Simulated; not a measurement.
# O2S2LaCu2, r2SCAN +U: a self-consistent calculation at fixed positions

Program: an electronic-structure code (development build), plane waves with its own PAW datasets. The cell is a crystal's, with a point defect. It was generated, and needn't be a real material.

## Input

Lengths are in Å, energies in eV and positions fractional. Keys for the starting density, mixing and convergence are left out.

```yaml
crystal:
  lattice:
    - [3.92005, 0.059451, -0.059515]
    - [0.059451, 4.000605, 0.069308]
    - [-0.126847, 0.14772, 8.768267]
  atoms:
    - { symbol: O, position: [0.260729, 0.752135, 0.998752] }
    - { symbol: O, position: [0.745829, 0.24939, 0.998938] }
    - { symbol: S, position: [0.274453, 0.230902, 0.672019] }
    - { symbol: S, position: [0.731739, 0.722507, 0.336097] }
    - { symbol: La, position: [0.740208, 0.718998, 0.85816] }
    - { symbol: Cu, position: [0.296148, 0.75591, 0.502273] }
    - { symbol: Cu, position: [0.753142, 0.215051, 0.507627] }
kpoints:
  mp_grid: { grid: [5, 5, 2], shift: [0.0, 0.5, 0.5] }
magnetization:
  spin_polarized: false
scf:
  occupations: { method: fermi_dirac }
  lower_state_search: "off"
hamiltonian:
  pseudopotentials: { kind: paw }
  xc: r2scan
  hubbard:
    projectors: all-electron-ortho-atomic
    sites: [{ species: Cu, l: d, u_eff: 4.84 }]
basis:
  ecutwfc: 500
```

## Result

- Free energy: -22474.6155 eV per cell, -3210.6594 eV per atom (its zero depends on the PAW datasets)
- Energy extrapolated to zero smearing: -22474.4852 eV per cell
- Valence electrons: 73
- k-points at the start of the run: 25
- Spin: not polarised

Electrons near each atom are the smooth valence density's integral over a sphere (radii in Å: O 0.95, S 1.32, La 1.40, Cu 1.40). The spheres may overlap, only waves up to 11 Å⁻¹ are summed, and the values aren't ionic charges.

| Atom | Electrons |
|---|---|
| O 1 | 5.44 |
| O 2 | 5.44 |
| S 3 | 5.36 |
| S 4 | 5.08 |
| La 5 | 8.35 |
| Cu 6 | 18.53 |
| Cu 7 | 18.49 |

Eigenvalues of the Hubbard occupation matrices (for one spin):

- Cu 6 3d: 0.96 0.97 0.98 0.99 0.99
- Cu 7 3d: 0.96 0.98 0.98 0.99 0.99

Long-wave Fourier components of the smooth valence density, as its integral over the cell times exp(-iG·r), in electrons:

| h k l | d, Å | Re | Im |
|---|---|---|---|
| 0 0 1 | 8.761 | -24.2 | 8.64 |
| 0 0 2 | 4.381 | 38.1 | 4.52 |
| 0 1 0 | 3.997 | 2.90 | 6.03 |
| 1 0 0 | 3.917 | -6.13 | 6.36 |
| 0 1 1 | 3.686 | -2.22 | 3.04 |
| 1 0 -1 | 3.617 | 2.86 | 2.99 |
| 0 1 -1 | 3.590 | -6.64 | 2.47 |
| 1 0 1 | 3.536 | 5.02 | 1.96 |
| 0 1 2 | 3.005 | -5.32 | -1.86 |
| 1 0 -2 | 2.965 | 3.28 | 0.12 |
| 0 0 3 | 2.920 | -18.7 | 4.19 |
| 0 1 -2 | 2.903 | 12.7 | 1.57 |
| 1 0 2 | 2.877 | -10.6 | -0.04 |
| 1 1 0 | 2.842 | 27.8 | -3.48 |

This state isn't known to be the ground state.
